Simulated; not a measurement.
# HgSc, r2SCAN: a self-consistent calculation at fixed positions

Program: an electronic-structure code (development build), plane waves with its own PAW datasets. The cell is a known structure type with other elements put in, then strained and with its atoms displaced. It was generated, and needn't be a real material.

## Input

Lengths are in Å, energies in eV and positions fractional. Keys for the starting density, mixing and convergence are left out.

```yaml
crystal:
  lattice:
    - [3.635626, -0.030553, -0.045159]
    - [-0.030553, 3.781081, -0.034212]
    - [-0.045159, -0.034212, 3.513855]
  atoms:
    - { symbol: Hg, position: [0.000235, 0.025547, 0.997073] }
    - { symbol: Sc, position: [0.497669, 0.532175, 0.465257] }
kpoints:
  mp_grid: { grid: [5, 5, 5], shift: [0.5, 0.5, 0.0] }
magnetization:
  spin_polarized: false
scf:
  occupations: { method: gaussian, width: 0.0442 }
  lower_state_search: "off"
hamiltonian:
  pseudopotentials: { kind: paw }
  xc: r2scan
basis:
  ecutwfc: 500
```

## Result

- Free energy: -15969.2791 eV per cell, -7984.6395 eV per atom (its zero depends on the PAW datasets)
- Energy extrapolated to zero smearing: -15969.2785 eV per cell
- Valence electrons: 31
- k-points at the start of the run: 63
- Spin: not polarised

Electrons near each atom are the smooth valence density's integral over a sphere (radii in Å: Hg 1.40, Sc 1.40). The spheres may overlap, only waves up to 11 Å⁻¹ are summed, and the values aren't ionic charges.

| Atom | Electrons |
|---|---|
| Hg 1 | 18.65 |
| Sc 2 | 9.26 |

Long-wave Fourier components of the smooth valence density, as its integral over the cell times exp(-iG·r), in electrons:

| h k l | d, Å | Re | Im |
|---|---|---|---|
| 0 1 0 | 3.780 | 7.31 | -0.87 |
| 1 0 0 | 3.634 | 7.21 | -0.13 |
| 0 0 1 | 3.513 | 7.27 | -1.28 |
| 1 -1 0 | 2.642 | 16.3 | 2.94 |
| 1 1 0 | 2.598 | 16.1 | -2.77 |
| 0 1 -1 | 2.598 | 15.7 | -4.16 |
| 1 0 -1 | 2.558 | 16.0 | -1.30 |
| 0 1 1 | 2.549 | 15.9 | -1.43 |
| 1 0 1 | 2.494 | 15.5 | 1.38 |
| 1 1 -1 | 2.121 | 4.16 | 0.26 |
| 1 -1 -1 | 2.117 | 3.83 | 1.18 |
| 1 -1 1 | 2.106 | 4.17 | -0.40 |
| 1 1 1 | 2.058 | 3.65 | -1.28 |
| 0 2 0 | 1.890 | 10.1 | -3.70 |

This state isn't known to be the ground state.
